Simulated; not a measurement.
# La2Cu2Ga5Be, r2SCAN: a self-consistent calculation at fixed positions

Program: an electronic-structure code (development build), plane waves with its own PAW datasets. The cell is a crystal's, with a point defect. It was generated, and needn't be a real material.

## Input

Lengths are in Å, energies in eV and positions fractional. Keys for the starting density, mixing and convergence are left out.

```yaml
crystal:
  lattice:
    - [-1.935213, 6.165716, 4.936884]
    - [4.155138, 0.092158, 0.003378]
    - [2.119529, 2.202831, -5.042851]
  atoms:
    - { symbol: La, position: [0.063021, 0.120313, 0.784065] }
    - { symbol: La, position: [0.569751, 0.126501, 0.300782] }
    - { symbol: Cu, position: [0.271229, 0.512483, 0.238618] }
    - { symbol: Cu, position: [0.76673, 0.539678, 0.732337] }
    - { symbol: Ga, position: [0.426032, 0.399129, 0.656184] }
    - { symbol: Ga, position: [0.944855, 0.395735, 0.150171] }
    - { symbol: Ga, position: [0.182512, 0.889115, 0.43541] }
    - { symbol: Ga, position: [0.6917, 0.898586, 0.906695] }
    - { symbol: Be, position: [0.38575, 0.743008, 0.883947] }
    - { symbol: Ga, position: [0.882766, 0.792815, 0.371002] }
kpoints:
  mp_grid: { grid: [3, 5, 4], shift: [0.0, 0.5, 0.5] }
magnetization:
  spin_polarized: false
scf:
  occupations: { method: fermi_dirac }
  lower_state_search: "off"
hamiltonian:
  pseudopotentials: { kind: paw }
  xc: r2scan
basis:
  ecutwfc: 500
```

## Result

- Free energy: -44840.6692 eV per cell, -4484.0669 eV per atom (its zero depends on the PAW datasets)
- Energy extrapolated to zero smearing: -44840.6087 eV per cell
- Valence electrons: 127
- k-points at the start of the run: 30
- Spin: not polarised

Electrons near each atom are the smooth valence density's integral over a sphere (radii in Å: La 1.40, Cu 1.40, Ga 1.40, Be 1.31). The spheres may overlap, only waves up to 11 Å⁻¹ are summed, and the values aren't ionic charges.

| Atom | Electrons |
|---|---|
| La 1 | 8.31 |
| La 2 | 8.22 |
| Cu 3 | 18.84 |
| Cu 4 | 18.91 |
| Ga 5 | 12.24 |
| Ga 6 | 12.34 |
| Ga 7 | 12.32 |
| Ga 8 | 12.27 |
| Be 9 | 1.86 |
| Ga 10 | 12.53 |

Long-wave Fourier components of the smooth valence density, as its integral over the cell times exp(-iG·r), in electrons:

| h k l | d, Å | Re | Im |
|---|---|---|---|
| 1 0 0 | 7.648 | 8.59 | 6.41 |
| 0 0 1 | 5.290 | -8.88 | -5.10 |
| 1 0 -1 | 5.017 | 25.5 | 23.1 |
| 1 0 1 | 3.894 | -23.9 | 0.56 |
| 0 1 0 | 3.840 | -21.1 | 8.56 |
| 1 -1 -1 | 3.833 | -28.4 | 4.55 |
| 2 0 0 | 3.824 | -22.8 | 10.6 |
| 0 1 1 | 3.727 | 0.78 | -7.27 |
| 1 -1 0 | 3.604 | 11.4 | -3.12 |
| 2 0 -1 | 3.583 | -5.73 | -2.04 |
| 1 1 0 | 3.282 | -5.81 | 10.2 |
| 2 -1 -1 | 3.189 | -6.33 | 7.82 |
| 1 1 1 | 3.013 | 9.26 | -8.78 |
| 2 -1 0 | 2.883 | 9.68 | -6.29 |

This state isn't known to be the ground state.
